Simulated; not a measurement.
# Nb2GeTeO6, PBE: a self-consistent calculation at fixed positions

Program: an electronic-structure code (development build), plane waves with its own PAW datasets. The cell is a known structure type with other elements put in, at an estimated volume. It was generated, and needn't be a real material.

## Input

Lengths are in Å, energies in eV and positions fractional. Keys for the starting density, mixing and convergence are left out.

```yaml
crystal:
  lattice:
    - [2.542868, 4.404374, 0.0]
    - [-2.542868, 4.404374, 0.0]
    - [0.0, -2.936249, 4.864157]
  atoms:
    - { symbol: Nb, position: [0.30167, 0.30167, 0.90501] }
    - { symbol: Nb, position: [0.03233, 0.03233, 0.09699] }
    - { symbol: Ge, position: [0.50701, 0.50701, 0.52103] }
    - { symbol: Te, position: [0.82695, 0.82695, 0.48085] }
    - { symbol: O, position: [0.873, 0.617, 0.725] }
    - { symbol: O, position: [0.235, 0.873, 0.725] }
    - { symbol: O, position: [0.617, 0.235, 0.725] }
    - { symbol: O, position: [0.103, 0.455, 0.275] }
    - { symbol: O, position: [0.717, 0.103, 0.275] }
    - { symbol: O, position: [0.455, 0.717, 0.275] }
kpoints:
  mp_grid: { grid: [4, 4, 4], shift: [0.0, 0.0, 0.5] }
magnetization:
  spin_polarized: false
scf:
  occupations: { method: gaussian, width: 0.0652 }
  lower_state_search: "off"
hamiltonian:
  pseudopotentials: { kind: paw }
  xc: pbe
basis:
  ecutwfc: 420
```

## Result

- Free energy: -23775.9562 eV per cell, -2377.5956 eV per atom (its zero depends on the PAW datasets)
- Energy extrapolated to zero smearing: -23775.9555 eV per cell
- Valence electrons: 92
- k-points at the start of the run: 12
- Spin: not polarised

Electrons near each atom are the smooth valence density's integral over a sphere (radii in Å: Nb 1.40, Ge 1.40, Te 1.40, O 0.95). The spheres may overlap, only waves up to 11 Å⁻¹ are summed, and the values aren't ionic charges.

| Atom | Electrons |
|---|---|
| Nb 1 | 11.60 |
| Nb 2 | 11.68 |
| Ge 3 | 14.19 |
| Te 4 | 15.35 |
| O 5 | 5.85 |
| O 6 | 5.85 |
| O 7 | 5.85 |
| O 8 | 5.86 |
| O 9 | 5.86 |
| O 10 | 5.86 |

Long-wave Fourier components of the smooth valence density, as its integral over the cell times exp(-iG·r), in electrons:

| h k l | d, Å | Re | Im |
|---|---|---|---|
| 0 0 1 | 4.864 | -12.7 | -0.06 |
| 1 0 0 | 4.216 | -1.32 | 2.83 |
| 0 1 0 | 4.216 | -1.32 | 2.83 |
| 1 1 -1 | 4.216 | -1.32 | -2.83 |
| 1 0 -1 | 3.771 | 7.16 | -12.2 |
| 0 1 -1 | 3.771 | 7.16 | -12.2 |
| 1 1 0 | 3.771 | 7.16 | 12.2 |
| 0 1 1 | 2.809 | 11.0 | -19.1 |
| 1 0 1 | 2.809 | 11.0 | -19.1 |
| 1 1 -2 | 2.809 | 11.0 | 19.1 |
| 1 -1 0 | 2.543 | 16.6 | 0.08 |
| 2 1 -1 | 2.543 | 16.6 | -0.08 |
| 1 2 -1 | 2.543 | 16.6 | 0.08 |
| 1 0 -2 | 2.433 | -4.81 | 6.74 |

This state isn't known to be the ground state.
